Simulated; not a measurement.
# I2Cl4Cs2Pt, PBE: a self-consistent calculation at fixed positions

Program: an electronic-structure code (development build), plane waves with its own PAW datasets. The cell is a known structure type with other elements put in, then strained and with its atoms displaced. It was generated, and needn't be a real material.

## Input

Lengths are in Å, energies in eV and positions fractional. Keys for the starting density, mixing and convergence are left out.

```yaml
crystal:
  lattice:
    - [-4.111837, 4.098403, 4.656301]
    - [3.991948, -3.983391, 4.443464]
    - [4.151512, 4.023067, -4.552092]
  atoms:
    - { symbol: I, position: [0.322881, 0.351971, 0.989329] }
    - { symbol: I, position: [0.624882, 0.655433, 0.011852] }
    - { symbol: Cl, position: [0.213062, 0.214083, 0.407099] }
    - { symbol: Cl, position: [0.19426, 0.788497, 0.990388] }
    - { symbol: Cl, position: [0.795452, 0.797778, 0.608757] }
    - { symbol: Cl, position: [0.814673, 0.197873, 0.989256] }
    - { symbol: Cs, position: [0.720671, 0.215812, 0.465264] }
    - { symbol: Cs, position: [0.257599, 0.761481, 0.480017] }
    - { symbol: Pt, position: [0.981217, 0.977523, 0.998177] }
kpoints:
  mp_grid: { grid: [3, 3, 3], shift: [0.0, 0.5, 0.5] }
magnetization:
  spin_polarized: false
scf:
  occupations: { method: fermi_dirac }
  lower_state_search: "off"
hamiltonian:
  pseudopotentials: { kind: paw }
  xc: pbe
basis:
  ecutwfc: 420
```

## Result

- Free energy: -43217.6878 eV per cell, -4801.9653 eV per atom (its zero depends on the PAW datasets)
- Energy extrapolated to zero smearing: -43217.6875 eV per cell
- Valence electrons: 98
- k-points at the start of the run: 14
- Spin: not polarised

Electrons near each atom are the smooth valence density's integral over a sphere (radii in Å: I 1.40, Cl 1.28, Cs 1.40, Pt 1.40). The spheres may overlap, only waves up to 11 Å⁻¹ are summed, and the values aren't ionic charges.

| Atom | Electrons |
|---|---|
| I 1 | 15.08 |
| I 2 | 15.08 |
| Cl 3 | 6.23 |
| Cl 4 | 6.27 |
| Cl 5 | 6.29 |
| Cl 6 | 6.33 |
| Cs 7 | 6.68 |
| Cs 8 | 6.68 |
| Pt 9 | 17.16 |

Long-wave Fourier components of the smooth valence density, as its integral over the cell times exp(-iG·r), in electrons:

| h k l | d, Å | Re | Im |
|---|---|---|---|
| 1 0 -1 | 6.148 | 6.84 | -1.88 |
| 1 0 0 | 6.136 | 4.62 | -1.30 |
| 0 1 0 | 5.987 | 6.80 | 2.73 |
| 0 1 -1 | 5.981 | 3.25 | 2.51 |
| 0 0 1 | 5.779 | 34.0 | -0.91 |
| 1 -1 0 | 5.720 | 33.5 | 5.81 |
| 1 1 -1 | 4.548 | 17.2 | 2.20 |
| 1 -1 -1 | 4.071 | 31.6 | 3.14 |
| 1 -1 1 | 4.060 | 31.5 | 6.29 |
| 2 0 -1 | 3.625 | 17.0 | 1.29 |
| 1 1 -2 | 3.575 | 17.6 | -0.54 |
| 1 1 0 | 3.572 | 13.2 | 3.82 |
| 0 2 -1 | 3.497 | 14.5 | 2.96 |
| 2 -1 -1 | 3.408 | -5.83 | -2.63 |

This state isn't known to be the ground state.
